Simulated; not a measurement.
# CuO4Te4H6, PBEsol: a self-consistent calculation at fixed positions

Program: an electronic-structure code (development build), plane waves with its own PAW datasets. The cell is a known structure type with other elements put in, at an estimated volume. It was generated, and needn't be a real material.

## Input

Lengths are in Å, energies in eV and positions fractional. Keys for the starting density, mixing and convergence are left out.

```yaml
crystal:
  lattice:
    - [5.36658912, 0.0, 0.0]
    - [1.23095026, 6.69378168, 0.0]
    - [1.75271746, 1.15815303, 7.07400997]
  atoms:
    - { symbol: Cu, position: [0.0, 0.0, 0.0] }
    - { symbol: O, position: [0.3574, 0.2444, 0.112] }
    - { symbol: O, position: [0.6426, 0.7556, 0.888] }
    - { symbol: O, position: [0.3793, 0.7388, 0.6422] }
    - { symbol: O, position: [0.6207, 0.2612, 0.3578] }
    - { symbol: Te, position: [0.392, 0.8104, 0.8191] }
    - { symbol: Te, position: [0.608, 0.1896, 0.1809] }
    - { symbol: Te, position: [0.9878, 0.261, 0.7281] }
    - { symbol: Te, position: [0.0122, 0.739, 0.2719] }
    - { symbol: H, position: [0.125, 0.791, 0.375] }
    - { symbol: H, position: [0.875, 0.209, 0.625] }
    - { symbol: H, position: [0.123093, 0.574807, 0.225294] }
    - { symbol: H, position: [0.876907, 0.425193, 0.774706] }
    - { symbol: H, position: [0.211943, 0.289159, 0.647707] }
    - { symbol: H, position: [0.788057, 0.710841, 0.352293] }
kpoints:
  mp_grid: { grid: [4, 3, 3], shift: [0.0, 0.0, 0.0] }
magnetization:
  spin_polarized: false
scf:
  occupations: { method: cold, width: 0.0488 }
  lower_state_search: "off"
hamiltonian:
  pseudopotentials: { kind: paw }
  xc: pbesol
basis:
  ecutwfc: 420
```

## Result

- Free energy: -36481.3932 eV per cell, -2432.0929 eV per atom (its zero depends on the PAW datasets)
- Energy extrapolated to zero smearing: -36481.3928 eV per cell
- Valence electrons: 113
- k-points at the start of the run: 19
- Spin: not polarised

Electrons near each atom are the smooth valence density's integral over a sphere (radii in Å: Cu 1.40, O 0.95, Te 1.40, H 0.66). The spheres may overlap, only waves up to 11 Å⁻¹ are summed, and the values aren't ionic charges.

| Atom | Electrons |
|---|---|
| Cu 1 | 18.92 |
| O 2 | 6.16 |
| O 3 | 6.16 |
| O 4 | 6.19 |
| O 5 | 6.19 |
| Te 6 | 17.39 |
| Te 7 | 17.39 |
| Te 8 | 15.62 |
| Te 9 | 15.62 |
| H 10 | 1.12 |
| H 11 | 1.12 |
| H 12 | 1.07 |
| H 13 | 1.07 |
| H 14 | 1.07 |
| H 15 | 1.07 |

Long-wave Fourier components of the smooth valence density, as its integral over the cell times exp(-iG·r), in electrons:

| h k l | d, Å | Re | Im |
|---|---|---|---|
| 0 0 1 | 7.074 | 25.7 | 0.00 |
| 0 1 0 | 6.606 | 24.4 | 0.00 |
| 0 1 1 | 5.272 | 13.2 | 0.00 |
| 1 0 0 | 5.161 | 10.6 | 0.00 |
| 1 0 1 | 4.660 | 16.5 | 0.00 |
| 0 1 -1 | 4.480 | 30.3 | 0.00 |
| 1 1 0 | 4.377 | 22.4 | 0.00 |
| 1 1 1 | 4.311 | 63.6 | 0.00 |
| 1 -1 0 | 3.815 | -6.25 | 0.00 |
| 1 0 -1 | 3.807 | -5.75 | 0.00 |
| 0 0 2 | 3.537 | -20.3 | 0.00 |
| 1 -1 1 | 3.447 | -22.8 | 0.00 |
| 0 1 2 | 3.352 | -9.49 | 0.00 |
| 1 1 -1 | 3.323 | -40.9 | 0.00 |

This state isn't known to be the ground state.
